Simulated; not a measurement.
# TmPb3Al6Ni4La2, r2SCAN: a self-consistent calculation at fixed positions

Program: an electronic-structure code (development build), plane waves with its own PAW datasets. The cell is a stack of two films. It was generated, and needn't be a real material.

## Input

Lengths are in Å, energies in eV and positions fractional. Keys for the starting density, mixing and convergence are left out.

```yaml
crystal:
  lattice:
    - [5.318579, 0.031215, -0.110222]
    - [0.041485, 6.436036, 0.099978]
    - [-0.225358, 0.153808, 9.801519]
  atoms:
    - { symbol: Tm, position: [0.983679, 0.454576, 0.236936] }
    - { symbol: Pb, position: [0.510494, 0.215865, 0.076926] }
    - { symbol: Pb, position: [0.003068, 0.990944, 0.259241] }
    - { symbol: Pb, position: [0.480795, 0.728531, 0.089847] }
    - { symbol: Al, position: [0.984762, 0.494023, 0.916008] }
    - { symbol: Al, position: [0.494234, 0.361275, 0.39593] }
    - { symbol: Al, position: [0.476889, 0.832945, 0.651457] }
    - { symbol: Al, position: [0.971826, 0.016419, 0.667911] }
    - { symbol: Ni, position: [0.240619, 0.016602, 0.464725] }
    - { symbol: Ni, position: [0.711857, 0.79682, 0.829519] }
    - { symbol: Ni, position: [0.283087, 0.78525, 0.825784] }
    - { symbol: Ni, position: [0.77723, 0.056504, 0.443837] }
    - { symbol: Al, position: [0.977299, 0.088447, 0.943159] }
    - { symbol: Al, position: [0.506333, 0.733217, 0.389752] }
    - { symbol: La, position: [0.006827, 0.494775, 0.564287] }
    - { symbol: La, position: [0.486254, 0.300674, 0.755546] }
kpoints:
  mp_grid: { grid: [4, 3, 2], shift: [0.0, 0.0, 0.0] }
magnetization:
  spin_polarized: false
scf:
  occupations: { method: fermi_dirac }
  lower_state_search: standard
hamiltonian:
  pseudopotentials: { kind: paw }
  xc: r2scan
basis:
  ecutwfc: 500
```

## Result

- Free energy: -87839.1146 eV per cell, -5489.9447 eV per atom (its zero depends on the PAW datasets)
- Energy extrapolated to zero smearing: -87838.8306 eV per cell
- Valence electrons: 177
- k-points at the start of the run: 14
- Spin: not polarised

Electrons near each atom are the smooth valence density's integral over a sphere (radii in Å: Tm 1.40, Pb 1.40, Al 1.40, Ni 1.38, La 1.40). The spheres may overlap, only waves up to 11 Å⁻¹ are summed, and the values aren't ionic charges.

| Atom | Electrons |
|---|---|
| Tm 1 | 20.91 |
| Pb 2 | 12.09 |
| Pb 3 | 12.33 |
| Pb 4 | 12.04 |
| Al 5 | 2.02 |
| Al 6 | 2.16 |
| Al 7 | 2.79 |
| Al 8 | 2.23 |
| Ni 9 | 17.88 |
| Ni 10 | 17.85 |
| Ni 11 | 17.84 |
| Ni 12 | 17.90 |
| Al 13 | 1.96 |
| Al 14 | 2.17 |
| La 15 | 8.24 |
| La 16 | 8.22 |

Long-wave Fourier components of the smooth valence density, as its integral over the cell times exp(-iG·r), in electrons:

| h k l | d, Å | Re | Im |
|---|---|---|---|
| 0 0 1 | 9.791 | -4.36 | -9.90 |
| 0 1 0 | 6.433 | 24.3 | 12.5 |
| 0 1 1 | 5.456 | -48.9 | 22.5 |
| 1 0 0 | 5.314 | 5.10 | 0.40 |
| 0 1 -1 | 5.300 | 6.27 | 15.5 |
| 0 0 2 | 4.896 | -11.2 | 21.7 |
| 1 0 -1 | 4.759 | -29.5 | 28.7 |
| 1 0 1 | 4.587 | -20.9 | -25.7 |
| 1 1 0 | 4.124 | -3.58 | -10.1 |
| 1 -1 0 | 4.071 | -15.8 | 7.86 |
| 0 1 2 | 3.957 | 6.41 | 12.6 |
| 0 1 -2 | 3.838 | 44.1 | -40.8 |
| 1 -1 -1 | 3.832 | -2.99 | -3.61 |
| 1 1 -1 | 3.820 | 1.19 | -1.70 |

This state isn't known to be the ground state.
